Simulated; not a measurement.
# As, PBE: a self-consistent calculation at fixed positions

Program: an electronic-structure code (development build), plane waves with its own PAW datasets. The system is an isolated atom, molecule or cluster in a periodic box.

## Input

Lengths are in Å, energies in eV and positions fractional. Keys for the starting density, mixing and convergence are left out.

```yaml
crystal:
  lattice:
    - [5.349301, 0.0, 0.0]
    - [0.0, 6.232157, 0.0]
    - [0.0, 0.0, 7.427788]
  atoms:
    - { symbol: As, position: [0.113452, 0.262498, 0.232863] }
kpoints:
  mp_grid: { grid: [1, 1, 1], shift: [0.0, 0.0, 0.0] }
magnetization:
  spin_polarized: false
scf:
  occupations: { method: fermi_dirac }
  lower_state_search: "off"
hamiltonian:
  pseudopotentials: { kind: paw }
  xc: pbe
basis:
  ecutwfc: 420
```

## Result

- Free energy: -4851.6951 eV per cell, -4851.6951 eV per atom (its zero depends on the PAW datasets)
- Energy extrapolated to zero smearing: -4851.4912 eV per cell
- Valence electrons: 15
- k-points at the start of the run: 1
- Spin: not polarised

Electrons near each atom are the smooth valence density's integral over a sphere (radii in Å: As 1.40). The spheres may overlap, only waves up to 11 Å⁻¹ are summed, and the values aren't ionic charges.

| Atom | Electrons |
|---|---|
| As 1 | 13.45 |

Long-wave Fourier components of the smooth valence density, as its integral over the cell times exp(-iG·r), in electrons:

| h k l | d, Å | Re | Im |
|---|---|---|---|
| 0 0 1 | 7.428 | 1.48 | -13.7 |
| 0 1 0 | 6.232 | -1.05 | -13.3 |
| 1 0 0 | 5.349 | 9.80 | -8.47 |
| 0 1 1 | 4.774 | -12.4 | -0.36 |
| 0 1 -1 | 4.774 | 12.2 | -2.29 |
| 1 0 1 | 4.341 | -6.86 | -9.91 |
| 1 0 -1 | 4.341 | 8.82 | 8.22 |
| 1 1 0 | 4.059 | -8.36 | -8.26 |
| 1 -1 0 | 4.059 | 6.96 | 9.46 |
| 0 0 2 | 3.714 | -10.9 | -2.38 |
| 1 1 1 | 3.562 | -8.55 | 6.97 |
| 1 1 -1 | 3.562 | 6.86 | -8.63 |
| 1 -1 1 | 3.562 | 9.54 | -5.54 |
| 1 -1 -1 | 3.562 | -8.13 | 7.45 |

This state isn't known to be the ground state.
